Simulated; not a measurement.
# I2Mo6S6, a composed functional: a self-consistent calculation at fixed positions

Program: an electronic-structure code (development build), plane waves with its own PAW datasets. The cell is a known structure type with other elements put in, then strained and with its atoms displaced. It was generated, and needn't be a real material.

## Input

Lengths are in Å, energies in eV and positions fractional. Keys for the starting density, mixing and convergence are left out.

```yaml
crystal:
  lattice:
    - [6.770767, -0.011032, 0.022296]
    - [-0.533982, 6.755223, -0.00021]
    - [-0.49991, -0.563029, 6.745594]
  atoms:
    - { symbol: I, position: [0.177884, 0.17267, 0.201844] }
    - { symbol: I, position: [0.806917, 0.800562, 0.821074] }
    - { symbol: Mo, position: [0.223552, 0.425594, 0.555168] }
    - { symbol: Mo, position: [0.528521, 0.24156, 0.419607] }
    - { symbol: Mo, position: [0.407355, 0.522744, 0.241222] }
    - { symbol: Mo, position: [0.777006, 0.603961, 0.424519] }
    - { symbol: Mo, position: [0.456791, 0.778459, 0.589926] }
    - { symbol: Mo, position: [0.603404, 0.460511, 0.796954] }
    - { symbol: S, position: [0.385082, 0.150274, 0.727245] }
    - { symbol: S, position: [0.714987, 0.363349, 0.114746] }
    - { symbol: S, position: [0.124963, 0.711079, 0.362869] }
    - { symbol: S, position: [0.65198, 0.857945, 0.241338] }
    - { symbol: S, position: [0.274194, 0.621116, 0.830645] }
    - { symbol: S, position: [0.878787, 0.26818, 0.627973] }
kpoints:
  mp_grid: { grid: [3, 3, 3], shift: [0.5, 0.0, 0.5] }
magnetization:
  spin_polarized: false
scf:
  occupations: { method: gaussian, width: 0.0476 }
  lower_state_search: "off"
hamiltonian:
  pseudopotentials: { kind: paw }
  xc: { exchange: slater, correlation: pbe }
basis:
  ecutwfc: 420
```

## Result

- Free energy: -48491.2857 eV per cell, -3463.6633 eV per atom (its zero depends on the PAW datasets)
- Energy extrapolated to zero smearing: -48491.2779 eV per cell
- Valence electrons: 154
- k-points at the start of the run: 14
- Spin: not polarised

Electrons near each atom are the smooth valence density's integral over a sphere (radii in Å: I 1.40, Mo 1.40, S 1.32). The spheres may overlap, only waves up to 11 Å⁻¹ are summed, and the values aren't ionic charges.

| Atom | Electrons |
|---|---|
| I 1 | 15.11 |
| I 2 | 15.13 |
| Mo 3 | 12.98 |
| Mo 4 | 12.75 |
| Mo 5 | 12.79 |
| Mo 6 | 12.66 |
| Mo 7 | 12.65 |
| Mo 8 | 12.74 |
| S 9 | 5.32 |
| S 10 | 5.33 |
| S 11 | 5.33 |
| S 12 | 5.19 |
| S 13 | 5.51 |
| S 14 | 5.15 |

Long-wave Fourier components of the smooth valence density, as its integral over the cell times exp(-iG·r), in electrons:

| h k l | d, Å | Re | Im |
|---|---|---|---|
| 0 0 1 | 6.747 | -29.3 | -1.24 |
| 0 1 0 | 6.731 | -32.7 | 0.84 |
| 1 0 0 | 6.729 | -29.2 | 0.76 |
| 1 -1 0 | 4.979 | 32.9 | -1.81 |
| 0 1 -1 | 4.976 | 29.1 | 1.20 |
| 1 0 -1 | 4.959 | 26.9 | 8.45 |
| 1 0 1 | 4.591 | -4.89 | 4.31 |
| 0 1 1 | 4.579 | -4.80 | -0.35 |
| 1 1 0 | 4.566 | -6.94 | 1.23 |
| 1 -1 1 | 4.015 | 7.81 | -8.03 |
| 1 -1 -1 | 3.997 | 14.1 | 2.23 |
| 1 1 -1 | 3.988 | 11.4 | -2.64 |
| 1 1 1 | 3.604 | 3.46 | -2.59 |
| 0 0 2 | 3.374 | -19.6 | 5.54 |

This state isn't known to be the ground state.
